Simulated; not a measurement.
# La6Sb2O6, revPBE: a self-consistent calculation at fixed positions

Program: an electronic-structure code (development build), plane waves with its own PAW datasets. The cell is strained, with displaced atoms. It was generated, and needn't be a real material.

## Input

Lengths are in Å, energies in eV and positions fractional. Keys for the starting density, mixing and convergence are left out.

```yaml
crystal:
  lattice:
    - [-0.100187, 4.244926, -0.002833]
    - [7.029089, -2.291548, 0.1011]
    - [-1.242639, 2.155058, -10.961307]
  atoms:
    - { symbol: La, position: [0.584496, 0.778664, 0.55242] }
    - { symbol: La, position: [0.362468, 0.189809, 0.451006] }
    - { symbol: La, position: [0.647885, 0.361186, 0.106577] }
    - { symbol: La, position: [0.3742, 0.652911, 0.901189] }
    - { symbol: La, position: [0.154129, 0.092143, 0.797898] }
    - { symbol: La, position: [0.863172, 0.904826, 0.205365] }
    - { symbol: Sb, position: [0.164242, 0.552221, 0.314197] }
    - { symbol: Sb, position: [0.922007, 0.456738, 0.68367] }
    - { symbol: O, position: [0.191483, 0.947734, 0.577835] }
    - { symbol: O, position: [0.817771, 0.037942, 0.424294] }
    - { symbol: O, position: [0.410201, 0.083159, 0.219181] }
    - { symbol: O, position: [0.533271, 0.925626, 0.797489] }
    - { symbol: O, position: [0.188254, 0.313364, 0.991251] }
    - { symbol: O, position: [0.806399, 0.66754, 0.008289] }
kpoints:
  mp_grid: { grid: [5, 3, 2], shift: [0.0, 0.5, 0.5] }
magnetization:
  spin_polarized: false
scf:
  occupations: { method: fermi_dirac, width: 0.0325 }
  lower_state_search: "off"
hamiltonian:
  pseudopotentials: { kind: paw }
  xc: revpbe
basis:
  ecutwfc: 420
```

## Result

- Free energy: -53958.9799 eV per cell, -3854.2128 eV per atom (its zero depends on the PAW datasets)
- Energy extrapolated to zero smearing: -53958.9799 eV per cell
- Valence electrons: 132
- k-points at the start of the run: 15
- Spin: not polarised

Electrons near each atom are the smooth valence density's integral over a sphere (radii in Å: La 1.40, Sb 1.40, O 0.95). The spheres may overlap, only waves up to 11 Å⁻¹ are summed, and the values aren't ionic charges.

| Atom | Electrons |
|---|---|
| La 1 | 8.20 |
| La 2 | 8.26 |
| La 3 | 8.22 |
| La 4 | 8.26 |
| La 5 | 8.21 |
| La 6 | 8.22 |
| Sb 7 | 13.20 |
| Sb 8 | 13.19 |
| O 9 | 5.68 |
| O 10 | 5.69 |
| O 11 | 5.66 |
| O 12 | 5.66 |
| O 13 | 5.62 |
| O 14 | 5.64 |

Long-wave Fourier components of the smooth valence density, as its integral over the cell times exp(-iG·r), in electrons:

| h k l | d, Å | Re | Im |
|---|---|---|---|
| 0 0 1 | 10.942 | -4.66 | -0.39 |
| 0 1 0 | 6.921 | -1.16 | 1.71 |
| 0 1 -1 | 6.202 | -7.81 | -0.70 |
| 0 1 1 | 5.551 | -13.6 | -0.61 |
| 0 0 2 | 5.471 | -5.99 | 0.56 |
| 0 1 -2 | 4.572 | 1.99 | -2.45 |
| 1 -1 1 | 4.067 | 7.46 | -6.59 |
| 0 1 2 | 4.058 | -2.56 | 3.13 |
| 1 -1 0 | 4.013 | -3.81 | 2.68 |
| 1 0 0 | 3.962 | 4.21 | -7.44 |
| 1 0 1 | 3.913 | -4.20 | 4.84 |
| 0 0 3 | 3.647 | 3.29 | 2.29 |
| 1 -1 2 | 3.638 | -1.72 | 1.00 |
| 1 0 -1 | 3.562 | -3.22 | 1.02 |

This state isn't known to be the ground state.
